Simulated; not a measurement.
# Te2AlEu, PBE +U: a self-consistent calculation at fixed positions

Program: an electronic-structure code (development build), plane waves with its own PAW datasets. The cell is a known structure type with other elements put in, then strained and with its atoms displaced. It was generated, and needn't be a real material.

## Input

Lengths are in Å, energies in eV and positions fractional. Keys for the starting density, mixing and convergence are left out.

```yaml
crystal:
  lattice:
    - [4.775758, 0.122768, 0.038892]
    - [-2.281558, 4.045153, 0.131845]
    - [0.061588, 0.276644, 7.620003]
  atoms:
    - { symbol: Te, position: [0.640066, 0.33736, 0.141437] }
    - { symbol: Te, position: [0.359191, 0.637079, 0.594514] }
    - { symbol: Al, position: [0.381746, 0.681889, 0.991321] }
    - { symbol: Eu, position: [0.934937, 0.007921, 0.422992] }
kpoints:
  mp_grid: { grid: [4, 5, 3], shift: [0.5, 0.5, 0.0] }
magnetization:
  spin_polarized: false
scf:
  occupations: { method: fermi_dirac }
hamiltonian:
  pseudopotentials: { kind: paw }
  xc: pbe
  hubbard:
    projectors: all-electron-ortho-atomic
    sites: [{ species: Te, l: p, u_eff: 3.51 }]
basis:
  ecutwfc: 420
```

## Result

- Free energy: -23255.3928 eV per cell, -5813.8482 eV per atom (its zero depends on the PAW datasets)
- Energy extrapolated to zero smearing: -23254.9201 eV per cell
- Valence electrons: 52
- k-points at the start of the run: 30
- Spin: not polarised

Electrons near each atom are the smooth valence density's integral over a sphere (radii in Å: Te 1.40, Al 1.40, Eu 1.40). The spheres may overlap, only waves up to 11 Å⁻¹ are summed, and the values aren't ionic charges.

| Atom | Electrons |
|---|---|
| Te 1 | 14.22 |
| Te 2 | 14.32 |
| Al 3 | 1.70 |
| Eu 4 | 14.73 |

Eigenvalues of the Hubbard occupation matrices (for one spin):

- Te 1 5p: 0.70 0.76 0.81
- Te 2 5p: 0.71 0.80 0.81

Long-wave Fourier components of the smooth valence density, as its integral over the cell times exp(-iG·r), in electrons:

| h k l | d, Å | Re | Im |
|---|---|---|---|
| 0 0 1 | 7.604 | -14.1 | -10.0 |
| 1 0 0 | 4.216 | -5.04 | 3.98 |
| 0 1 0 | 4.094 | -2.41 | -0.68 |
| 1 -1 0 | 4.034 | 4.41 | 6.76 |
| 0 0 2 | 3.802 | 9.38 | -12.0 |
| 1 0 1 | 3.767 | 5.25 | 4.70 |
| 0 1 1 | 3.719 | -20.4 | -16.6 |
| 1 0 -1 | 3.613 | -21.5 | 11.1 |
| 1 -1 -1 | 3.600 | 1.97 | -16.1 |
| 1 -1 1 | 3.528 | -21.2 | -21.8 |
| 0 1 -1 | 3.501 | 4.21 | -6.65 |
| 1 0 2 | 2.895 | 0.88 | 15.8 |
| 0 1 2 | 2.893 | 3.07 | 22.2 |
| 1 -1 -2 | 2.801 | 8.01 | -3.31 |

This state isn't known to be the ground state.
